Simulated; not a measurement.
# PdB, LDA: a self-consistent calculation at fixed positions

Program: an electronic-structure code (development build), plane waves with its own PAW datasets. The cell is a known structure type with other elements put in, at an estimated volume. It was generated, and needn't be a real material.

## Input

Lengths are in Å, energies in eV and positions fractional. Keys for the starting density, mixing and convergence are left out.

```yaml
crystal:
  lattice:
    - [2.76176618, 0.0, 0.0]
    - [0.0, 2.76176618, 0.0]
    - [0.0, 0.0, 2.76176618]
  atoms:
    - { symbol: Pd, position: [0.0, 0.0, 0.0] }
    - { symbol: B, position: [0.5, 0.5, 0.5] }
kpoints:
  mp_grid: { grid: [6, 6, 6], shift: [0.0, 0.0, 0.0] }
magnetization:
  spin_polarized: false
scf:
  occupations: { method: fermi_dirac }
  lower_state_search: "off"
hamiltonian:
  pseudopotentials: { kind: paw }
  xc: lda
basis:
  ecutwfc: 420
```

## Result

- Free energy: -6993.4217 eV per cell, -3496.7108 eV per atom (its zero depends on the PAW datasets)
- Energy extrapolated to zero smearing: -6993.4111 eV per cell
- Valence electrons: 21
- k-points at the start of the run: 20
- Spin: not polarised

Electrons near each atom are the smooth valence density's integral over a sphere (radii in Å: Pd 1.40, B 1.15). The spheres may overlap, only waves up to 11 Å⁻¹ are summed, and the values aren't ionic charges.

| Atom | Electrons |
|---|---|
| Pd 1 | 17.68 |
| B 2 | 2.56 |

Long-wave Fourier components of the smooth valence density, as its integral over the cell times exp(-iG·r), in electrons:

| h k l | d, Å | Re | Im |
|---|---|---|---|
| 0 0 1 | 2.762 | 9.73 | 0.00 |
| 0 1 0 | 2.762 | 9.73 | 0.00 |
| 1 0 0 | 2.762 | 9.73 | 0.00 |
| 0 1 1 | 1.953 | 7.45 | 0.00 |
| 0 1 -1 | 1.953 | 7.45 | 0.00 |
| 1 0 1 | 1.953 | 7.45 | 0.00 |
| 1 0 -1 | 1.953 | 7.45 | 0.00 |
| 1 1 0 | 1.953 | 7.45 | 0.00 |
| 1 -1 0 | 1.953 | 7.45 | 0.00 |
| 1 1 1 | 1.595 | 4.78 | 0.00 |
| 1 1 -1 | 1.595 | 4.78 | 0.00 |
| 1 -1 1 | 1.595 | 4.78 | 0.00 |
| 1 -1 -1 | 1.595 | 4.78 | 0.00 |
| 0 0 2 | 1.381 | 3.36 | 0.00 |

This state isn't known to be the ground state.
